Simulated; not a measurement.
# MnO2Li, r2SCAN0: a self-consistent calculation at fixed positions

Program: an electronic-structure code (development build), plane waves with its own PAW datasets. The cell is a known structure type with other elements put in, at an estimated volume. It was generated, and needn't be a real material.

## Input

Lengths are in Å, energies in eV and positions fractional. Keys for the starting density, mixing and convergence are left out.

```yaml
crystal:
  lattice:
    - [2.810615, 0.0, 0.0]
    - [-1.405307, 2.43407, 0.0]
    - [-1.405307, 0.811357, 4.878154]
  atoms:
    - { symbol: Mn, position: [0.5, 0.5, 0.5], spin: 4.5 }
    - { symbol: O, position: [0.2418, 0.7582, 0.7254] }
    - { symbol: O, position: [0.7582, 0.2418, 0.2746] }
    - { symbol: Li, position: [0.0, 0.0, 0.0] }
kpoints:
  mp_grid: { grid: [7, 7, 4], shift: [0, 0, 0] }
magnetization:
  spin_polarized: true
scf:
  occupations: { method: fermi_dirac }
hamiltonian:
  pseudopotentials: { kind: paw }
  xc: r2scan0
basis:
  ecutwfc: 500
```

## Result

- Free energy: -5247.0389 eV per cell, -1311.7597 eV per atom (its zero depends on the PAW datasets)
- Energy extrapolated to zero smearing: -5247.0389 eV per cell
- Valence electrons: 30
- k-points at the start of the run: 60
- Spin: collinear
- Total spin moment of the cell: about 4.0 μB

Electrons near each atom are the smooth valence density's integral over a sphere (radii in Å: Mn 1.40, O 0.95, Li 1.40). The spheres may overlap, only waves up to 11 Å⁻¹ are summed, and the values aren't ionic charges. The spin moments are the program's own, from other spheres that don't overlap.

| Atom | Electrons | Spin moment, μB |
|---|---|---|
| Mn 1 | 15.45 | 3.36 |
| O 2 | 5.86 | 0.11 |
| O 3 | 5.86 | 0.11 |
| Li 4 | 3.43 | 0.00 |

Long-wave Fourier components of the smooth valence density, as the integral over the cell of the density times exp(-iG·r), in electrons:

| h k l | d, Å | Re | Im |
|---|---|---|---|
| 0 0 1 | 4.878 | -11.9 | 0.00 |
| 0 0 2 | 2.439 | 3.22 | 0.00 |
| 1 -1 -1 | 2.401 | -6.78 | 0.00 |
| 0 1 0 | 2.401 | -6.73 | 0.00 |
| 1 0 0 | 2.401 | -6.73 | 0.00 |
| 0 1 1 | 2.310 | 2.87 | 0.00 |
| 1 0 -1 | 2.310 | 2.87 | 0.00 |
| 1 -1 0 | 2.310 | 2.87 | 0.00 |
| 0 1 -1 | 2.026 | 15.2 | 0.00 |
| 1 -1 -2 | 2.026 | 15.4 | 0.00 |
| 1 0 1 | 2.026 | 15.2 | 0.00 |
| 1 -1 1 | 1.871 | -4.10 | 0.00 |
| 0 1 2 | 1.871 | -4.15 | 0.00 |
| 1 0 -2 | 1.871 | -4.15 | 0.00 |

This state isn't known to be the ground state.
